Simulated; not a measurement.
# Al2HgS4, PBEsol with spin-orbit coupling: a self-consistent calculation at fixed positions

Program: an electronic-structure code (development build), plane waves with its own PAW datasets. The cell is a known structure type with other elements put in, at an estimated volume. It was generated, and needn't be a real material.

## Input

Lengths are in Å, energies in eV and positions fractional. Keys for the starting density, mixing and convergence are left out.

```yaml
crystal:
  lattice:
    - [0.0, 5.411535, 0.0]
    - [5.411535, 0.0, 0.0]
    - [2.705768, 2.705768, -5.09109]
  atoms:
    - { symbol: Al, position: [0.75, 0.25, 0.5] }
    - { symbol: Hg, position: [0.0, 0.0, 0.0] }
    - { symbol: S, position: [0.403, 0.413, 0.724] }
    - { symbol: S, position: [0.587, 0.127, 0.276] }
    - { symbol: S, position: [0.873, 0.863, 0.724] }
    - { symbol: S, position: [0.137, 0.597, 0.276] }
    - { symbol: Al, position: [0.5, 0.5, 0.0] }
kpoints:
  mp_grid: { grid: [4, 4, 4], shift: [0.0, 0.0, 0.5] }
magnetization:
  noncollinear: true
  spin_orbit: true
scf:
  occupations: { method: fermi_dirac, width: 0.0214 }
hamiltonian:
  pseudopotentials: { kind: paw_fr }
  xc: pbesol
basis:
  ecutwfc: 420
```

## Result

- Free energy: -18302.4049 eV per cell, -2614.6293 eV per atom (its zero depends on the PAW datasets)
- Energy extrapolated to zero smearing: -18302.4049 eV per cell
- Valence electrons: 50
- k-points at the start of the run: 12
- Spin: spinor wavefunctions, with every site's spin moment under 0.01 μB

Electrons near each atom are the smooth valence density's integral over a sphere (radii in Å: Al 1.40, Hg 1.40, S 1.32). The spheres may overlap, only waves up to 11 Å⁻¹ are summed, and the values aren't ionic charges.

| Atom | Electrons |
|---|---|
| Al 1 | 2.49 |
| Hg 2 | 18.68 |
| S 3 | 5.44 |
| S 4 | 5.44 |
| S 5 | 5.44 |
| S 6 | 5.44 |
| Al 7 | 2.53 |

Long-wave Fourier components of the smooth valence density, as its integral over the cell times exp(-iG·r), in electrons:

| h k l | d, Å | Re | Im |
|---|---|---|---|
| 0 0 1 | 5.091 | 13.7 | 0.00 |
| 0 1 0 | 4.779 | 13.4 | -1.01 |
| 0 1 1 | 4.779 | 13.4 | 1.01 |
| 1 0 0 | 4.779 | 13.4 | 1.01 |
| 1 0 1 | 4.779 | 13.4 | -1.01 |
| 1 1 1 | 3.826 | 14.8 | 0.00 |
| 1 -1 0 | 3.826 | 14.8 | 0.00 |
| 1 1 0 | 3.059 | 13.6 | 10.6 |
| 1 1 2 | 3.059 | 13.6 | -10.6 |
| 1 -1 1 | 3.059 | 13.6 | 10.6 |
| 1 -1 -1 | 3.059 | 13.6 | -10.6 |
| 0 1 -1 | 2.875 | 12.7 | 0.41 |
| 1 0 -1 | 2.875 | 12.7 | -0.41 |
| 0 1 2 | 2.875 | 12.7 | -0.41 |

This state isn't known to be the ground state.
